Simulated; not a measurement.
# Ga2H2SrMn2Te2Pr2, a composed functional: a self-consistent calculation at fixed positions

Program: an electronic-structure code (development build), plane waves with its own PAW datasets. The cell is a stack of two films. It was generated, and needn't be a real material.

## Input

Lengths are in Å, energies in eV and positions fractional. Keys for the starting density, mixing and convergence are left out.

```yaml
crystal:
  lattice:
    - [4.886956, 0.110631, -0.145429]
    - [0.10705, 4.415166, -0.114215]
    - [-0.389063, -0.31578, 12.461794]
  atoms:
    - { symbol: Ga, position: [0.116745, 0.669131, 0.061331], spin: 0.0 }
    - { symbol: Ga, position: [0.205371, 0.157824, 0.140264], spin: 0.0 }
    - { symbol: H, position: [0.781545, 0.665477, 0.042659], spin: 0.0 }
    - { symbol: H, position: [0.534621, 0.114064, 0.139305], spin: 0.0 }
    - { symbol: Sr, position: [0.647167, 0.636909, 0.245069], spin: 0.0 }
    - { symbol: Mn, position: [0.651037, 0.599593, 0.634215], spin: 4.5 }
    - { symbol: Mn, position: [0.157249, 0.084984, 0.63837], spin: 4.5 }
    - { symbol: Te, position: [0.66721, 0.061369, 0.463297], spin: 0.0 }
    - { symbol: Te, position: [0.157258, 0.57117, 0.800193], spin: 0.0 }
    - { symbol: Pr, position: [0.663996, 0.081171, 0.738442], spin: 2.0 }
    - { symbol: Pr, position: [0.147491, 0.585854, 0.525461], spin: 2.0 }
kpoints:
  mp_grid: { grid: [4, 4, 2], shift: [0.0, 0.5, 0.0] }
magnetization:
  spin_polarized: true
scf:
  occupations: { method: fermi_dirac }
hamiltonian:
  pseudopotentials: { kind: paw }
  xc:
    exchange: { pbe: { weight: 1.0, kappa: 0.972, mu: 0.2567 } }
    correlation: lda
basis:
  ecutwfc: 420
```

## Result

- Free energy: -47441.6685 eV per cell, -4312.8790 eV per atom (its zero depends on the PAW datasets)
- Energy extrapolated to zero smearing: -47441.4552 eV per cell
- Valence electrons: 126
- k-points at the start of the run: 16
- Spin: collinear
- Total spin moment of the cell: about 0.9 μB

Electrons near each atom are the smooth valence density's integral over a sphere (radii in Å: Ga 1.40, H 0.66, Sr 1.40, Mn 1.40, Te 1.40, Pr 1.40). The spheres may overlap, only waves up to 11 Å⁻¹ are summed, and the values aren't ionic charges. The spin moments are the program's own, from other spheres that don't overlap.

| Atom | Electrons | Spin moment, μB |
|---|---|---|
| Ga 1 | 12.16 | 0.00 |
| Ga 2 | 12.24 | 0.00 |
| H 3 | 0.70 | 0.00 |
| H 4 | 0.72 | 0.00 |
| Sr 5 | 8.00 | 0.00 |
| Mn 6 | 14.67 | 2.47 |
| Mn 7 | 14.62 | 2.58 |
| Te 8 | 14.23 | 0.06 |
| Te 9 | 14.17 | 0.06 |
| Pr 10 | 10.82 | -1.95 |
| Pr 11 | 10.77 | -2.04 |

Long-wave Fourier components of the smooth valence density, as its integral over the cell times exp(-iG·r), in electrons:

| h k l | d, Å | Re | Im |
|---|---|---|---|
| 0 0 1 | 12.433 | -20.7 | 22.5 |
| 0 0 2 | 6.217 | -4.05 | -39.4 |
| 1 0 0 | 4.876 | 7.45 | -10.8 |
| 1 0 -1 | 4.634 | 11.3 | -23.2 |
| 1 0 1 | 4.451 | 13.8 | -16.3 |
| 0 1 0 | 4.408 | -2.26 | 7.41 |
| 0 1 -1 | 4.220 | -7.11 | 9.82 |
| 0 0 3 | 4.144 | -9.17 | -14.9 |
| 0 1 1 | 4.091 | -11.4 | -0.26 |
| 1 0 -2 | 3.952 | 20.4 | 4.14 |
| 1 0 2 | 3.731 | -7.04 | -8.30 |
| 0 1 -2 | 3.682 | 4.46 | 6.97 |
| 0 1 2 | 3.515 | 1.71 | 1.05 |
| 1 1 0 | 3.345 | -9.67 | 8.45 |

This state isn't known to be the ground state. An open f shell has many self-consistent states, and a run often ends in a higher one.
